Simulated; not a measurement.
# EuSe, PBE: a self-consistent calculation at fixed positions

Program: an electronic-structure code (development build), plane waves with its own PAW datasets. The cell is a known structure type with other elements put in, at an estimated volume. It was generated, and needn't be a real material.

## Input

Lengths are in Å, energies in eV and positions fractional. Keys for the starting density, mixing and convergence are left out.

```yaml
crystal:
  lattice:
    - [0.0, 3.024948, 3.024948]
    - [3.024948, 0.0, 3.024948]
    - [3.024948, 3.024948, 0.0]
  atoms:
    - { symbol: Eu, position: [0.0, 0.0, 0.0] }
    - { symbol: Se, position: [0.5, 0.5, 0.5] }
kpoints:
  mp_grid: { grid: [5, 5, 5], shift: [0.0, 0.0, 0.0] }
magnetization:
  spin_polarized: false
scf:
  occupations: { method: fermi_dirac, width: 0.0209 }
  lower_state_search: "off"
hamiltonian:
  pseudopotentials: { kind: paw }
  xc: pbe
basis:
  ecutwfc: 420
```

## Result

- Free energy: -14232.4087 eV per cell, -7116.2043 eV per atom (its zero depends on the PAW datasets)
- Energy extrapolated to zero smearing: -14232.3785 eV per cell
- Valence electrons: 33
- k-points at the start of the run: 10
- Spin: not polarised

Electrons near each atom are the smooth valence density's integral over a sphere (radii in Å: Eu 1.40, Se 1.40). The spheres may overlap, only waves up to 11 Å⁻¹ are summed, and the values aren't ionic charges.

| Atom | Electrons |
|---|---|
| Eu 1 | 14.73 |
| Se 2 | 15.11 |

Long-wave Fourier components of the smooth valence density, as its integral over the cell times exp(-iG·r), in electrons:

| h k l | d, Å | Re | Im |
|---|---|---|---|
| 0 1 0 | 3.493 | -1.07 | 0.00 |
| 1 0 0 | 3.493 | -1.07 | 0.00 |
| 0 0 1 | 3.493 | -1.07 | 0.00 |
| 1 1 1 | 3.493 | -1.07 | 0.00 |
| 0 1 1 | 3.025 | 20.7 | 0.00 |
| 1 0 1 | 3.025 | 20.7 | 0.00 |
| 1 1 0 | 3.025 | 20.7 | 0.00 |
| 0 1 -1 | 2.139 | 14.9 | 0.00 |
| 1 0 -1 | 2.139 | 14.9 | 0.00 |
| 1 1 2 | 2.139 | 14.9 | 0.00 |
| 1 2 1 | 2.139 | 14.9 | 0.00 |
| 1 -1 0 | 2.139 | 14.9 | 0.00 |
| 2 1 1 | 2.139 | 14.9 | 0.00 |
| 0 2 1 | 1.824 | -1.93 | 0.00 |

A later search on this cell and these settings reached a state 44 meV per atom lower, so the state above isn't the ground state.
